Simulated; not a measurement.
# Ce4As4Rh4, PBE: a self-consistent calculation at fixed positions

Program: an electronic-structure code (development build), plane waves with its own PAW datasets. The cell matches entry 1521878 of the Crystallography Open Database, at 1.042 times its volume per atom.

## Input

Lengths are in Å, energies in eV and positions fractional. Keys for the starting density, mixing and convergence are left out.

```yaml
crystal:
  lattice:
    - [7.638019, 0.0, 0.0]
    - [0.0, 4.366943, 0.0]
    - [0.0, 0.0, 7.465899]
  atoms:
    - { symbol: Ce, position: [0.9982, 0.25, 0.7278] }
    - { symbol: Ce, position: [0.5018, 0.75, 0.2278] }
    - { symbol: Ce, position: [0.4982, 0.25, 0.7722] }
    - { symbol: Ce, position: [0.0018, 0.75, 0.2722] }
    - { symbol: As, position: [0.2361, 0.25, 0.0875] }
    - { symbol: As, position: [0.2639, 0.75, 0.5875] }
    - { symbol: As, position: [0.7361, 0.25, 0.4125] }
    - { symbol: As, position: [0.7639, 0.75, 0.9125] }
    - { symbol: Rh, position: [0.2788, 0.25, 0.4242] }
    - { symbol: Rh, position: [0.2212, 0.75, 0.9242] }
    - { symbol: Rh, position: [0.7788, 0.25, 0.0758] }
    - { symbol: Rh, position: [0.7212, 0.75, 0.5758] }
kpoints:
  mp_grid: { grid: [3, 4, 3], shift: [0.5, 0.0, 0.5] }
magnetization:
  spin_polarized: false
scf:
  occupations: { method: fermi_dirac }
  lower_state_search: "off"
hamiltonian:
  pseudopotentials: { kind: paw }
  xc: pbe
basis:
  ecutwfc: 420
```

## Result

- Free energy: -71351.9800 eV per cell, -5945.9983 eV per atom (its zero depends on the PAW datasets)
- Energy extrapolated to zero smearing: -71351.7235 eV per cell
- Valence electrons: 176
- k-points at the start of the run: 12
- Spin: not polarised

Electrons near each atom are the smooth valence density's integral over a sphere (radii in Å: Ce 1.40, As 1.40, Rh 1.40). The spheres may overlap, only waves up to 11 Å⁻¹ are summed, and the values aren't ionic charges.

| Atom | Electrons |
|---|---|
| Ce 1 | 9.34 |
| Ce 2 | 9.34 |
| Ce 3 | 9.34 |
| Ce 4 | 9.34 |
| As 5 | 14.32 |
| As 6 | 14.32 |
| As 7 | 14.32 |
| As 8 | 14.32 |
| Rh 9 | 16.36 |
| Rh 10 | 16.36 |
| Rh 11 | 16.36 |
| Rh 12 | 16.36 |

Long-wave Fourier components of the smooth valence density, as its integral over the cell times exp(-iG·r), in electrons:

| h k l | d, Å | Re | Im |
|---|---|---|---|
| 1 0 1 | 5.339 | 8.41 | 0.00 |
| 1 0 -1 | 5.339 | 8.41 | 0.00 |
| 2 0 0 | 3.819 | -67.2 | 0.00 |
| 0 1 1 | 3.769 | -22.2 | 0.00 |
| 0 1 -1 | 3.769 | 22.2 | 0.00 |
| 0 0 2 | 3.733 | 25.9 | 0.00 |
| 2 0 1 | 3.400 | 3.15 | 0.00 |
| 2 0 -1 | 3.400 | -3.15 | 0.00 |
| 1 1 1 | 3.380 | 4.35 | 0.00 |
| 1 1 -1 | 3.380 | 4.35 | 0.00 |
| 1 -1 1 | 3.380 | -4.35 | 0.00 |
| 1 -1 -1 | 3.380 | -4.35 | 0.00 |
| 1 0 2 | 3.354 | -0.71 | 0.00 |
| 1 0 -2 | 3.354 | 0.71 | 0.00 |

This state isn't known to be the ground state.
